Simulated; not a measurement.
# SnHgK2Se4, a composed functional: a self-consistent calculation at fixed positions

Program: an electronic-structure code (development build), plane waves with its own PAW datasets. The cell is strained, with displaced atoms. It was generated, and needn't be a real material.

## Input

Lengths are in Å, energies in eV and positions fractional. Keys for the starting density, mixing and convergence are left out.

```yaml
crystal:
  lattice:
    - [-3.933184, 3.952293, 3.402226]
    - [3.934282, -3.942986, 3.392696]
    - [3.927989, 3.93779, -3.391421]
  atoms:
    - { symbol: Sn, position: [0.504369, 0.482287, 0.973099] }
    - { symbol: Hg, position: [0.962517, 0.984862, 0.944767] }
    - { symbol: K, position: [0.468056, 0.989702, 0.487054] }
    - { symbol: K, position: [0.975003, 0.504153, 0.462751] }
    - { symbol: Se, position: [0.494749, 0.559505, 0.65998] }
    - { symbol: Se, position: [0.438533, 0.081215, 0.952514] }
    - { symbol: Se, position: [0.916623, 0.890788, 0.347937] }
    - { symbol: Se, position: [0.118997, 0.493508, 0.972582] }
kpoints:
  mp_grid: { grid: [4, 4, 3], shift: [0.0, 0.5, 0.0] }
magnetization:
  spin_polarized: false
scf:
  occupations: { method: fermi_dirac }
  lower_state_search: "off"
hamiltonian:
  pseudopotentials: { kind: paw }
  xc: { exchange: b88, correlation: pbe }
basis:
  ecutwfc: 420
```

## Result

- Free energy: -44909.0061 eV per cell, -5613.6258 eV per atom (its zero depends on the PAW datasets)
- Energy extrapolated to zero smearing: -44909.0059 eV per cell
- Valence electrons: 116
- k-points at the start of the run: 24
- Spin: not polarised

Electrons near each atom are the smooth valence density's integral over a sphere (radii in Å: Sn 1.40, Hg 1.40, K 1.40, Se 1.40). The spheres may overlap, only waves up to 11 Å⁻¹ are summed, and the values aren't ionic charges.

| Atom | Electrons |
|---|---|
| Sn 1 | 12.62 |
| Hg 2 | 18.49 |
| K 3 | 7.89 |
| K 4 | 7.89 |
| Se 5 | 15.31 |
| Se 6 | 15.09 |
| Se 7 | 15.01 |
| Se 8 | 15.00 |

Long-wave Fourier components of the smooth valence density, as its integral over the cell times exp(-iG·r), in electrons:

| h k l | d, Å | Re | Im |
|---|---|---|---|
| 1 -1 0 | 5.573 | 22.2 | 0.81 |
| 0 0 1 | 5.566 | 24.9 | 12.4 |
| 1 0 0 | 5.156 | 0.73 | -4.30 |
| 0 1 0 | 5.142 | 1.64 | 7.53 |
| 0 1 -1 | 5.142 | -1.60 | -1.59 |
| 1 0 -1 | 5.140 | -5.36 | 7.20 |
| 1 -1 1 | 3.945 | 0.39 | 4.84 |
| 1 -1 -1 | 3.931 | 11.1 | -3.82 |
| 1 1 -1 | 3.397 | -5.34 | 3.13 |
| 2 -1 0 | 3.134 | 6.82 | 27.4 |
| 1 0 1 | 3.132 | 8.68 | -28.3 |
| 1 -2 1 | 3.128 | 14.3 | -17.6 |
| 2 -1 -1 | 3.127 | 5.08 | 40.1 |
| 0 1 1 | 3.125 | 6.52 | -23.5 |

This state isn't known to be the ground state.
